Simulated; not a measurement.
# Sb4K2, r2SCAN: a self-consistent calculation at fixed positions

Program: an electronic-structure code (development build), plane waves with its own PAW datasets. The cell is a known structure type with other elements put in, then strained and with its atoms displaced. It was generated, and needn't be a real material.

## Input

Lengths are in Å, energies in eV and positions fractional. Keys for the starting density, mixing and convergence are left out.

```yaml
crystal:
  lattice:
    - [4.527687, 0.039634, 0.012589]
    - [0.039634, 4.524356, -0.052637]
    - [0.026059, -0.108954, 9.380033]
  atoms:
    - { symbol: Sb, position: [0.981113, 0.017502, 0.997499] }
    - { symbol: Sb, position: [0.51604, 0.45924, 0.052293] }
    - { symbol: Sb, position: [0.466324, 0.068419, 0.638845] }
    - { symbol: Sb, position: [0.05805, 0.47021, 0.400442] }
    - { symbol: K, position: [0.541018, 0.001418, 0.314598] }
    - { symbol: K, position: [0.063079, 0.493614, 0.710758] }
kpoints:
  mp_grid: { grid: [4, 4, 2], shift: [0.0, 0.0, 0.0] }
magnetization:
  spin_polarized: false
scf:
  occupations: { method: fermi_dirac }
  lower_state_search: "off"
hamiltonian:
  pseudopotentials: { kind: paw }
  xc: r2scan
basis:
  ecutwfc: 500
```

## Result

- Free energy: -29079.2765 eV per cell, -4846.5461 eV per atom (its zero depends on the PAW datasets)
- Energy extrapolated to zero smearing: -29079.2012 eV per cell
- Valence electrons: 78
- k-points at the start of the run: 20
- Spin: not polarised

Electrons near each atom are the smooth valence density's integral over a sphere (radii in Å: Sb 1.40, K 1.40). The spheres may overlap, only waves up to 11 Å⁻¹ are summed, and the values aren't ionic charges.

| Atom | Electrons |
|---|---|
| Sb 1 | 12.95 |
| Sb 2 | 12.95 |
| Sb 3 | 12.99 |
| Sb 4 | 12.97 |
| K 5 | 7.96 |
| K 6 | 8.02 |

Long-wave Fourier components of the smooth valence density, as its integral over the cell times exp(-iG·r), in electrons:

| h k l | d, Å | Re | Im |
|---|---|---|---|
| 0 0 1 | 9.378 | 1.56 | -1.35 |
| 0 0 2 | 4.689 | 12.1 | -5.51 |
| 1 0 0 | 4.527 | -0.83 | -4.92 |
| 0 1 0 | 4.523 | -0.52 | -11.5 |
| 0 1 -1 | 4.112 | 0.61 | -4.83 |
| 1 0 1 | 4.086 | 3.80 | 7.68 |
| 1 0 -1 | 4.068 | -3.50 | 6.19 |
| 0 1 1 | 4.037 | 3.83 | 6.45 |
| 0 1 -2 | 3.294 | 2.50 | 2.39 |
| 1 0 2 | 3.267 | 5.33 | 19.5 |
| 1 0 -2 | 3.247 | 5.68 | -15.2 |
| 1 1 0 | 3.228 | -9.85 | 8.47 |
| 0 1 2 | 3.218 | -4.85 | -7.33 |
| 1 -1 0 | 3.172 | -7.45 | 1.67 |

This state isn't known to be the ground state.
